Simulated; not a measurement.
# Se4Ru4, PBE: a self-consistent calculation at fixed positions

Program: an electronic-structure code (development build), plane waves with its own PAW datasets. The cell is a known structure type with other elements put in, then strained and with its atoms displaced. It was generated, and needn't be a real material.

## Input

Lengths are in Å, energies in eV and positions fractional. Keys for the starting density, mixing and convergence are left out.

```yaml
crystal:
  lattice:
    - [10.428991, -0.029996, -0.076945]
    - [-0.011043, 3.913738, -0.031062]
    - [-0.03004, -0.03294, 4.094616]
  atoms:
    - { symbol: Se, position: [0.841573, 0.251717, 0.501798] }
    - { symbol: Se, position: [0.606304, 0.767655, 0.984072] }
    - { symbol: Se, position: [0.354791, 0.256013, 0.01318] }
    - { symbol: Se, position: [0.134165, 0.71711, 0.495479] }
    - { symbol: Ru, position: [0.102089, 0.235868, 0.01886] }
    - { symbol: Ru, position: [0.362685, 0.797501, 0.612083] }
    - { symbol: Ru, position: [0.609093, 0.209323, 0.332259] }
    - { symbol: Ru, position: [0.902865, 0.721654, 0.952112] }
kpoints:
  mp_grid: { grid: [2, 5, 5], shift: [0.0, 0.0, 0.5] }
magnetization:
  spin_polarized: false
scf:
  occupations: { method: fermi_dirac, width: 0.1406 }
  lower_state_search: "off"
hamiltonian:
  pseudopotentials: { kind: paw }
  xc: pbe
basis:
  ecutwfc: 420
```

## Result

- Free energy: -45386.0787 eV per cell, -5673.2598 eV per atom (its zero depends on the PAW datasets)
- Energy extrapolated to zero smearing: -45385.7003 eV per cell
- Valence electrons: 128
- k-points at the start of the run: 26
- Spin: not polarised

Electrons near each atom are the smooth valence density's integral over a sphere (radii in Å: Se 1.40, Ru 1.40). The spheres may overlap, only waves up to 11 Å⁻¹ are summed, and the values aren't ionic charges.

| Atom | Electrons |
|---|---|
| Se 1 | 14.89 |
| Se 2 | 15.11 |
| Se 3 | 14.99 |
| Se 4 | 14.95 |
| Ru 5 | 14.75 |
| Ru 6 | 14.94 |
| Ru 7 | 15.07 |
| Ru 8 | 14.68 |

Long-wave Fourier components of the smooth valence density, as its integral over the cell times exp(-iG·r), in electrons:

| h k l | d, Å | Re | Im |
|---|---|---|---|
| 1 0 0 | 10.428 | 0.13 | -3.53 |
| 2 0 0 | 5.214 | 1.45 | -1.33 |
| 0 0 1 | 4.094 | 8.22 | -0.50 |
| 0 1 0 | 3.913 | 3.63 | -0.65 |
| 1 0 -1 | 3.830 | -11.2 | -4.85 |
| 1 0 1 | 3.792 | 3.44 | 3.35 |
| 1 -1 0 | 3.671 | -11.8 | -0.27 |
| 1 1 0 | 3.657 | -3.73 | 1.26 |
| 3 0 0 | 3.476 | 2.33 | 5.31 |
| 2 0 -1 | 3.243 | 30.2 | -0.87 |
| 2 0 1 | 3.197 | -5.68 | -4.12 |
| 2 -1 0 | 3.139 | -4.30 | -7.36 |
| 2 1 0 | 3.121 | 5.08 | 4.22 |
| 0 1 -1 | 2.852 | 17.7 | -1.95 |

This state isn't known to be the ground state.
